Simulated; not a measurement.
# Ca2Mn2Bi4, a composed functional: a self-consistent calculation at fixed positions

Program: an electronic-structure code (development build), plane waves with its own PAW datasets. The cell is strained, with displaced atoms. It was generated, and needn't be a real material.

## Input

Lengths are in Å, energies in eV and positions fractional. Keys for the starting density, mixing and convergence are left out.

```yaml
crystal:
  lattice:
    - [4.619462, 0.04606, -0.088731]
    - [0.04606, 4.650253, -0.015463]
    - [-0.218476, -0.038074, 10.693034]
  atoms:
    - { symbol: Ca, position: [0.979452, 0.493037, 0.733049] }
    - { symbol: Ca, position: [0.516494, 0.940852, 0.299447] }
    - { symbol: Mn, position: [0.001663, 0.009274, 0.980221] }
    - { symbol: Mn, position: [0.477016, 0.504411, 0.998959] }
    - { symbol: Bi, position: [0.967714, 0.99259, 0.500623] }
    - { symbol: Bi, position: [0.463291, 0.420287, 0.502068] }
    - { symbol: Bi, position: [0.054181, 0.5108, 0.161887] }
    - { symbol: Bi, position: [0.499284, 0.997703, 0.829598] }
kpoints:
  mp_grid: { grid: [4, 4, 2], shift: [0.5, 0.0, 0.0] }
magnetization:
  spin_polarized: false
scf:
  occupations: { method: fermi_dirac }
  lower_state_search: "off"
hamiltonian:
  pseudopotentials: { kind: paw }
  xc: { exchange: r2scan, correlation: pbesol }
basis:
  ecutwfc: 500
```

## Result

- Free energy: -61166.3691 eV per cell, -7645.7961 eV per atom (its zero depends on the PAW datasets)
- Energy extrapolated to zero smearing: -61166.2109 eV per cell
- Valence electrons: 110
- k-points at the start of the run: 16
- Spin: not polarised

Electrons near each atom are the smooth valence density's integral over a sphere (radii in Å: Ca 1.40, Mn 1.40, Bi 1.40). The spheres may overlap, only waves up to 11 Å⁻¹ are summed, and the values aren't ionic charges.

| Atom | Electrons |
|---|---|
| Ca 1 | 8.34 |
| Ca 2 | 8.41 |
| Mn 3 | 14.02 |
| Mn 4 | 14.03 |
| Bi 5 | 12.96 |
| Bi 6 | 12.94 |
| Bi 7 | 12.90 |
| Bi 8 | 12.94 |

Long-wave Fourier components of the smooth valence density, as its integral over the cell times exp(-iG·r), in electrons:

| h k l | d, Å | Re | Im |
|---|---|---|---|
| 0 0 1 | 10.687 | 11.0 | 2.91 |
| 0 0 2 | 5.343 | 24.0 | 5.32 |
| 0 1 0 | 4.649 | 0.89 | -1.95 |
| 1 0 0 | 4.616 | -0.47 | -4.34 |
| 1 0 -1 | 4.300 | 4.72 | -0.91 |
| 0 1 -1 | 4.273 | -6.58 | -2.63 |
| 0 1 1 | 4.254 | 0.22 | 10.5 |
| 1 0 1 | 4.178 | -1.54 | -6.72 |
| 1 0 -2 | 3.563 | 2.91 | 16.0 |
| 0 0 3 | 3.562 | -7.93 | 1.10 |
| 0 1 -2 | 3.518 | 2.13 | -29.8 |
| 0 1 2 | 3.497 | 0.41 | 17.2 |
| 1 0 2 | 3.427 | -3.00 | -19.2 |
| 1 1 0 | 3.308 | 8.51 | 9.27 |

This state isn't known to be the ground state.
